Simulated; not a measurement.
# Zn2P2Ca, a composed functional: a self-consistent calculation at fixed positions

Program: an electronic-structure code (development build), plane waves with its own PAW datasets. The cell is strained, with displaced atoms. It was generated, and needn't be a real material.

## Input

Lengths are in Å, energies in eV and positions fractional. Keys for the starting density, mixing and convergence are left out.

```yaml
crystal:
  lattice:
    - [1.954248, 3.465629, 0.02959]
    - [-2.038835, 3.514465, 0.017689]
    - [0.020146, 0.046211, 6.78303]
  atoms:
    - { symbol: Zn, position: [0.354125, 0.31923, 0.635562] }
    - { symbol: Zn, position: [0.654158, 0.688886, 0.376784] }
    - { symbol: P, position: [0.336168, 0.329759, 0.260465] }
    - { symbol: P, position: [0.661902, 0.673923, 0.750128] }
    - { symbol: Ca, position: [0.984203, 0.009393, 0.99264] }
kpoints:
  mp_grid: { grid: [5, 5, 3], shift: [0.5, 0.0, 0.0] }
magnetization:
  spin_polarized: false
scf:
  occupations: { method: fermi_dirac }
  lower_state_search: "off"
hamiltonian:
  pseudopotentials: { kind: paw }
  xc: { exchange: { slater: 0.61, pbe: 0.39 }, correlation: lda }
basis:
  ecutwfc: 420
```

## Result

- Free energy: -9864.0039 eV per cell, -1972.8008 eV per atom (its zero depends on the PAW datasets)
- Energy extrapolated to zero smearing: -9864.0035 eV per cell
- Valence electrons: 44
- k-points at the start of the run: 38
- Spin: not polarised

Electrons near each atom are the smooth valence density's integral over a sphere (radii in Å: Zn 1.40, P 1.39, Ca 1.40). The spheres may overlap, only waves up to 11 Å⁻¹ are summed, and the values aren't ionic charges.

| Atom | Electrons |
|---|---|
| Zn 1 | 11.36 |
| Zn 2 | 11.35 |
| P 3 | 4.64 |
| P 4 | 4.69 |
| Ca 5 | 8.52 |

Long-wave Fourier components of the smooth valence density, as its integral over the cell times exp(-iG·r), in electrons:

| h k l | d, Å | Re | Im |
|---|---|---|---|
| 0 0 1 | 6.782 | -6.79 | 0.97 |
| 0 1 0 | 3.502 | -3.26 | -0.16 |
| 1 1 0 | 3.489 | -5.42 | 0.74 |
| 1 0 0 | 3.429 | -6.88 | 0.89 |
| 0 0 2 | 3.391 | 0.49 | 0.98 |
| 1 1 1 | 3.120 | 4.54 | 0.79 |
| 0 1 1 | 3.114 | 18.4 | -0.96 |
| 0 1 -1 | 3.110 | 2.57 | -0.61 |
| 1 1 -1 | 3.085 | 19.1 | -0.34 |
| 1 0 1 | 3.075 | 19.3 | -0.17 |
| 1 0 -1 | 3.046 | 5.81 | 0.40 |
| 1 1 2 | 2.449 | 18.7 | -1.15 |
| 0 1 2 | 2.438 | -7.55 | 1.44 |
| 0 1 -2 | 2.434 | 19.3 | 0.07 |

This state isn't known to be the ground state.
